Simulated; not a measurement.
# Tl2Fe2Sb4, r2SCAN: a self-consistent calculation at fixed positions

Program: an electronic-structure code (development build), plane waves with its own PAW datasets. The cell is a known structure type with other elements put in, then strained and with its atoms displaced. It was generated, and needn't be a real material.

## Input

Lengths are in Å, energies in eV and positions fractional. Keys for the starting density, mixing and convergence are left out.

```yaml
crystal:
  lattice:
    - [0.007422, 5.55784, 0.007733]
    - [6.060011, -2.770773, -0.006939]
    - [2.855312, 2.773881, -6.36612]
  atoms:
    - { symbol: Tl, position: [0.030006, 0.719134, 0.628659] }
    - { symbol: Tl, position: [0.953231, 0.283459, 0.370554] }
    - { symbol: Fe, position: [0.261815, 0.988304, 0.996459] }
    - { symbol: Fe, position: [0.734322, 0.977569, 0.990497] }
    - { symbol: Sb, position: [0.234473, 0.21305, 0.708681] }
    - { symbol: Sb, position: [0.730863, 0.78931, 0.294266] }
    - { symbol: Sb, position: [0.391061, 0.756066, 0.912746] }
    - { symbol: Sb, position: [0.596806, 0.289469, 0.085877] }
kpoints:
  mp_grid: { grid: [4, 3, 3], shift: [0.0, 0.0, 0.5] }
magnetization:
  spin_polarized: false
scf:
  occupations: { method: fermi_dirac }
  lower_state_search: "off"
hamiltonian:
  pseudopotentials: { kind: paw }
  xc: r2scan
basis:
  ecutwfc: 500
```

## Result

- Free energy: -57880.7495 eV per cell, -7235.0937 eV per atom (its zero depends on the PAW datasets)
- Energy extrapolated to zero smearing: -57880.6587 eV per cell
- Valence electrons: 118
- k-points at the start of the run: 19
- Spin: not polarised

Electrons near each atom are the smooth valence density's integral over a sphere (radii in Å: Tl 1.40, Fe 1.40, Sb 1.40). The spheres may overlap, only waves up to 11 Å⁻¹ are summed, and the values aren't ionic charges.

| Atom | Electrons |
|---|---|
| Tl 1 | 11.20 |
| Tl 2 | 11.19 |
| Fe 3 | 16.37 |
| Fe 4 | 16.25 |
| Sb 5 | 13.20 |
| Sb 6 | 13.16 |
| Sb 7 | 13.63 |
| Sb 8 | 13.08 |

Long-wave Fourier components of the smooth valence density, as its integral over the cell times exp(-iG·r), in electrons:

| h k l | d, Å | Re | Im |
|---|---|---|---|
| 0 0 1 | 6.369 | 29.8 | 1.33 |
| 0 1 0 | 5.533 | 27.8 | 3.45 |
| 0 1 1 | 5.415 | 23.3 | 6.01 |
| 1 0 1 | 4.947 | 1.33 | 1.24 |
| 1 -1 0 | 4.942 | 0.87 | 0.06 |
| 1 0 0 | 4.372 | -2.58 | 0.20 |
| 1 -1 1 | 4.356 | -4.36 | -2.50 |
| 1 -1 -1 | 3.570 | -16.6 | -1.46 |
| 1 0 2 | 3.564 | -14.5 | -1.35 |
| 0 1 -1 | 3.524 | 27.0 | 0.27 |
| 0 1 2 | 3.433 | 7.80 | 7.44 |
| 1 1 1 | 3.256 | 12.5 | -2.07 |
| 1 -2 0 | 3.246 | 12.6 | 5.82 |
| 0 0 2 | 3.184 | 15.7 | 2.40 |

This state isn't known to be the ground state.
